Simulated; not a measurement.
# F8Sc2Li2, PBE: a self-consistent calculation at fixed positions

Program: an electronic-structure code (development build), plane waves with its own PAW datasets. The cell is disordered. It was generated, and needn't be a real material.

## Input

Lengths are in Å, energies in eV and positions fractional. Keys for the starting density, mixing and convergence are left out.

```yaml
crystal:
  lattice:
    - [4.641159, 0.22328, 0.432552]
    - [0.231592, 5.686547, 0.583347]
    - [-0.117167, -0.516715, 5.383872]
  atoms:
    - { symbol: F, position: [0.682229, 0.640477, 0.314748] }
    - { symbol: F, position: [0.302602, 0.63229, 0.78173] }
    - { symbol: F, position: [0.120218, 0.979329, 0.474367] }
    - { symbol: F, position: [0.631531, 0.613478, 0.626567] }
    - { symbol: F, position: [0.25516, 0.144338, 0.694575] }
    - { symbol: F, position: [0.406538, 0.047422, 0.283012] }
    - { symbol: F, position: [0.095316, 0.424161, 0.691228] }
    - { symbol: F, position: [0.60167, 0.883839, 0.489742] }
    - { symbol: Sc, position: [0.857562, 0.898355, 0.878077] }
    - { symbol: Sc, position: [0.197107, 0.539965, 0.258699] }
    - { symbol: Li, position: [0.695758, 0.252059, 0.485182] }
    - { symbol: Li, position: [0.730277, 0.404966, 0.957397] }
kpoints:
  mp_grid: { grid: [4, 3, 4], shift: [0.5, 0.5, 0.0] }
magnetization:
  spin_polarized: false
scf:
  occupations: { method: fermi_dirac }
  lower_state_search: "off"
hamiltonian:
  pseudopotentials: { kind: paw }
  xc: pbe
basis:
  ecutwfc: 420
```

## Result

- Free energy: -11130.9042 eV per cell, -927.5753 eV per atom (its zero depends on the PAW datasets)
- Energy extrapolated to zero smearing: -11130.7534 eV per cell
- Valence electrons: 84
- k-points at the start of the run: 24
- Spin: not polarised

Electrons near each atom are the smooth valence density's integral over a sphere (radii in Å: F 0.96, Sc 1.40, Li 1.40). The spheres may overlap, only waves up to 11 Å⁻¹ are summed, and the values aren't ionic charges.

| Atom | Electrons |
|---|---|
| F 1 | 6.72 |
| F 2 | 6.69 |
| F 3 | 6.69 |
| F 4 | 6.79 |
| F 5 | 6.66 |
| F 6 | 6.64 |
| F 7 | 6.71 |
| F 8 | 6.74 |
| Sc 9 | 9.17 |
| Sc 10 | 9.18 |
| Li 11 | 2.69 |
| Li 12 | 2.72 |

Long-wave Fourier components of the smooth valence density, as its integral over the cell times exp(-iG·r), in electrons:

| h k l | d, Å | Re | Im |
|---|---|---|---|
| 0 1 0 | 5.694 | -1.06 | 13.0 |
| 0 0 1 | 5.398 | -18.9 | 7.24 |
| 1 0 0 | 4.634 | -2.79 | -6.57 |
| 0 1 -1 | 3.919 | -5.67 | -0.18 |
| 0 1 1 | 3.916 | -2.40 | -2.69 |
| 1 1 0 | 3.778 | -11.7 | -3.71 |
| 1 0 1 | 3.637 | 8.01 | 9.46 |
| 1 -1 0 | 3.435 | 9.12 | 5.78 |
| 1 0 -1 | 3.407 | 4.82 | -4.62 |
| 1 1 1 | 3.176 | 7.13 | 17.2 |
| 1 1 -1 | 3.021 | 6.84 | 9.56 |
| 1 -1 1 | 2.965 | -9.69 | 9.19 |
| 0 2 0 | 2.847 | 17.1 | -8.43 |
| 1 -1 -1 | 2.835 | 3.50 | -7.14 |

This state isn't known to be the ground state.
